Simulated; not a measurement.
# Si4Sm2V4, PBE +U: a self-consistent calculation at fixed positions

Program: an electronic-structure code (development build), plane waves with its own PAW datasets. The cell is a known structure type with other elements put in, at an estimated volume. It was generated, and needn't be a real material.

## Input

Lengths are in Å, energies in eV and positions fractional. Keys for the starting density, mixing and convergence are left out.

```yaml
crystal:
  lattice:
    - [0.0, 4.1673265, 0.0]
    - [8.33465301, 0.0, 0.0]
    - [2.08366376, 2.08366376, -5.04285487]
  atoms:
    - { symbol: Si, position: [0.384, 0.192, 0.232] }
    - { symbol: Si, position: [0.384, 0.692, 0.232] }
    - { symbol: Si, position: [0.616, 0.308, 0.768] }
    - { symbol: Si, position: [0.616, 0.808, 0.768] }
    - { symbol: Sm, position: [0.0, 0.0, 0.0] }
    - { symbol: Sm, position: [0.0, 0.5, 0.0] }
    - { symbol: V, position: [0.75, 0.125, 0.5] }
    - { symbol: V, position: [0.75, 0.625, 0.5] }
    - { symbol: V, position: [0.25, 0.375, 0.5] }
    - { symbol: V, position: [0.25, 0.875, 0.5] }
kpoints:
  mp_grid: { grid: [5, 3, 4], shift: [0.5, 0.5, 0.5] }
magnetization:
  spin_polarized: false
scf:
  occupations: { method: gaussian, width: 0.0252 }
hamiltonian:
  pseudopotentials: { kind: paw }
  xc: pbe
  hubbard:
    projectors: all-electron-ortho-atomic
    sites:
      - { species: Sm, l: f, u_eff: 3.76 }
      - { species: V, l: d, u_eff: 2.83 }
basis:
  ecutwfc: 420
```

## Result

- Free energy: -30660.8830 eV per cell, -3066.0883 eV per atom (its zero depends on the PAW datasets)
- Energy extrapolated to zero smearing: -30660.8818 eV per cell
- Valence electrons: 100
- k-points at the start of the run: 30
- Spin: not polarised

Electrons near each atom are the smooth valence density's integral over a sphere (radii in Å: Si 1.40, Sm 1.40, V 1.40). The spheres may overlap, only waves up to 11 Å⁻¹ are summed, and the values aren't ionic charges.

| Atom | Electrons |
|---|---|
| Si 1 | 3.75 |
| Si 2 | 3.75 |
| Si 3 | 3.75 |
| Si 4 | 3.75 |
| Sm 5 | 13.78 |
| Sm 6 | 13.78 |
| V 7 | 12.25 |
| V 8 | 12.25 |
| V 9 | 12.25 |
| V 10 | 12.25 |

Eigenvalues of the Hubbard occupation matrices (for one spin):

- Sm 5 4f: 0.00 0.00 0.01 0.01 0.89 0.94 0.94
- Sm 6 4f: 0.00 0.00 0.01 0.01 0.89 0.94 0.94
- V 7 3d: 0.22 0.37 0.38 0.41 0.57
- V 8 3d: 0.22 0.37 0.38 0.41 0.57
- V 9 3d: 0.22 0.37 0.38 0.41 0.57
- V 10 3d: 0.22 0.37 0.38 0.41 0.57

Long-wave Fourier components of the smooth valence density, as its integral over the cell times exp(-iG·r), in electrons:

| h k l | d, Å | Re | Im |
|---|---|---|---|
| 0 0 1 | 5.043 | -17.6 | 0.00 |
| 0 2 1 | 3.852 | 15.8 | 0.00 |
| 1 0 0 | 3.852 | 15.8 | 0.00 |
| 1 0 1 | 3.852 | 15.8 | 0.00 |
| 0 2 0 | 3.852 | 15.8 | 0.00 |
| 1 2 1 | 2.947 | -11.4 | 0.00 |
| 1 -2 0 | 2.947 | -11.4 | 0.00 |
| 0 2 2 | 2.617 | 16.7 | 0.00 |
| 1 0 2 | 2.617 | 16.7 | 0.00 |
| 1 0 -1 | 2.617 | 16.7 | 0.00 |
| 0 2 -1 | 2.617 | 16.7 | 0.00 |
| 1 2 2 | 2.544 | 43.8 | 0.00 |
| 1 -2 -1 | 2.544 | 43.7 | 0.00 |
| 1 2 0 | 2.544 | 43.7 | 0.00 |

This state isn't known to be the ground state.
